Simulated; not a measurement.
# SnCoS4Cu2, a composed functional: a self-consistent calculation at fixed positions

Program: an electronic-structure code (development build), plane waves with its own PAW datasets. The cell matches entry 1533607 of the Crystallography Open Database, at 1.022 times its volume per atom.

## Input

Lengths are in Å, energies in eV and positions fractional. Keys for the starting density, mixing and convergence are left out.

```yaml
crystal:
  lattice:
    - [0.0, 5.434341, 0.0]
    - [5.434341, 0.0, 0.0]
    - [2.71717, 2.71717, -5.433233]
  atoms:
    - { symbol: Sn, position: [0.5, 0.5, 0.0] }
    - { symbol: Co, position: [0.0, 0.0, 0.0] }
    - { symbol: S, position: [0.3753, 0.3753, 0.7336] }
    - { symbol: S, position: [0.6247, 0.1089, 0.2664] }
    - { symbol: S, position: [0.8911, 0.8911, 0.7336] }
    - { symbol: S, position: [0.1089, 0.6247, 0.2664] }
    - { symbol: Cu, position: [0.75, 0.25, 0.5] }
    - { symbol: Cu, position: [0.25, 0.75, 0.5] }
kpoints:
  mp_grid: { grid: [2, 2, 2], shift: [0, 0, 0] }
magnetization:
  spin_polarized: false
scf:
  occupations: { method: fermi_dirac, width: 0.1063 }
hamiltonian:
  pseudopotentials: { kind: paw }
  xc:
    exchange: pbe
    correlation: pbe
    exx: { coeff: 0.115, omega: 0.335 }
total_charge: 1
basis:
  ecutwfc: 420
```

## Result

The hybrid ran on the mesh above. Its free energy and density were then corrected to a 4×4×4 mesh, by adding the change that a PBE run showed between the two meshes.

- Free energy: -28019.0908 eV per cell, -3502.3863 eV per atom (its zero depends on the PAW datasets)
- Valence electrons: 92
- k-points at the start of the run: 4
- Spin: not polarised

Electrons near each atom are the smooth valence density's integral over a sphere (radii in Å: Sn 1.40, Co 1.39, S 1.32, Cu 1.40). The spheres may overlap, only waves up to 11 Å⁻¹ are summed, and the values aren't ionic charges.

| Atom | Electrons |
|---|---|
| Sn 1 | 12.21 |
| Co 2 | 16.33 |
| S 3 | 5.34 |
| S 4 | 5.34 |
| S 5 | 5.34 |
| S 6 | 5.34 |
| Cu 7 | 18.67 |
| Cu 8 | 18.67 |

Long-wave Fourier components of the smooth valence density, as its integral over the cell times exp(-iG·r), in electrons:

| h k l | d, Å | Re | Im |
|---|---|---|---|
| 0 0 1 | 5.433 | -9.89 | 0.00 |
| 1 0 0 | 4.860 | 4.61 | 0.00 |
| 0 1 0 | 4.860 | 4.61 | 0.00 |
| 0 1 1 | 4.860 | 4.61 | 0.00 |
| 1 0 1 | 4.860 | 4.61 | 0.00 |
| 1 1 1 | 3.843 | -8.45 | 0.00 |
| 1 -1 0 | 3.843 | -8.45 | 0.00 |
| 1 1 0 | 3.137 | 50.8 | 11.1 |
| 1 -1 -1 | 3.137 | 50.8 | -11.1 |
| 1 1 2 | 3.137 | 50.8 | -11.1 |
| 1 -1 1 | 3.137 | 50.8 | 11.1 |
| 0 1 2 | 3.014 | 4.06 | 0.00 |
| 0 1 -1 | 3.014 | 4.06 | 0.00 |
| 1 0 2 | 3.014 | 4.06 | 0.00 |

This state isn't known to be the ground state.
